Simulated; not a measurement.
# Nb2Ni2F8, r2SCAN: a self-consistent calculation at fixed positions

Program: an electronic-structure code (development build), plane waves with its own PAW datasets. The cell is a known structure type with other elements put in, at an estimated volume. It was generated, and needn't be a real material.

## Input

Lengths are in Å, energies in eV and positions fractional. Keys for the starting density, mixing and convergence are left out.

```yaml
crystal:
  lattice:
    - [3.88822, 0.0, 0.0]
    - [1.94411, -6.756788, 0.0]
    - [0.0, 0.0, -5.407902]
  atoms:
    - { symbol: Nb, position: [0.14761, 0.70478, 0.03588] }
    - { symbol: Nb, position: [0.85239, 0.29522, 0.53588] }
    - { symbol: Ni, position: [0.58712, 0.82576, 0.49636] }
    - { symbol: Ni, position: [0.41288, 0.17424, 0.99636] }
    - { symbol: F, position: [0.3004, 0.3992, 0.7967] }
    - { symbol: F, position: [0.6996, 0.6008, 0.2967] }
    - { symbol: F, position: [0.3332, 0.3336, 0.2717] }
    - { symbol: F, position: [0.6668, 0.6664, 0.7717] }
    - { symbol: F, position: [0.5284, 0.9432, 0.1755] }
    - { symbol: F, position: [0.4716, 0.0568, 0.6755] }
    - { symbol: F, position: [0.9204, 0.1592, 0.9898] }
    - { symbol: F, position: [0.0796, 0.8408, 0.4898] }
kpoints:
  mp_grid: { grid: [5, 3, 4], shift: [0.5, 0.5, 0.0] }
magnetization:
  spin_polarized: false
scf:
  occupations: { method: fermi_dirac }
  lower_state_search: "off"
hamiltonian:
  pseudopotentials: { kind: paw }
  xc: r2scan
basis:
  ecutwfc: 500
```

## Result

- Free energy: -27289.6162 eV per cell, -2274.1347 eV per atom (its zero depends on the PAW datasets)
- Energy extrapolated to zero smearing: -27289.2941 eV per cell
- Valence electrons: 118
- k-points at the start of the run: 24
- Spin: not polarised

Electrons near each atom are the smooth valence density's integral over a sphere (radii in Å: Nb 1.40, Ni 1.38, F 0.96). The spheres may overlap, only waves up to 11 Å⁻¹ are summed, and the values aren't ionic charges.

| Atom | Electrons |
|---|---|
| Nb 1 | 10.83 |
| Nb 2 | 10.83 |
| Ni 3 | 18.79 |
| Ni 4 | 18.79 |
| F 5 | 6.76 |
| F 6 | 6.76 |
| F 7 | 6.75 |
| F 8 | 6.75 |
| F 9 | 6.80 |
| F 10 | 6.80 |
| F 11 | 6.75 |
| F 12 | 6.75 |

Long-wave Fourier components of the smooth valence density, as its integral over the cell times exp(-iG·r), in electrons:

| h k l | d, Å | Re | Im |
|---|---|---|---|
| 0 1 0 | 6.757 | 11.5 | 0.00 |
| 0 1 1 | 4.222 | 5.29 | -19.8 |
| 0 1 -1 | 4.222 | -5.29 | -19.8 |
| 1 0 0 | 3.737 | -26.2 | 0.00 |
| 1 1 0 | 3.737 | -26.2 | 0.00 |
| 0 2 0 | 3.378 | -27.5 | 0.00 |
| 1 0 1 | 3.074 | -0.20 | -20.5 |
| 1 0 -1 | 3.074 | 0.20 | -20.5 |
| 1 1 1 | 3.074 | 0.20 | 20.5 |
| 1 1 -1 | 3.074 | -0.20 | 20.5 |
| 1 2 0 | 2.943 | 0.53 | 0.00 |
| 1 -1 0 | 2.943 | 0.53 | 0.00 |
| 0 2 1 | 2.865 | 5.14 | -33.2 |
| 0 2 -1 | 2.865 | -5.14 | -33.2 |

This state isn't known to be the ground state.
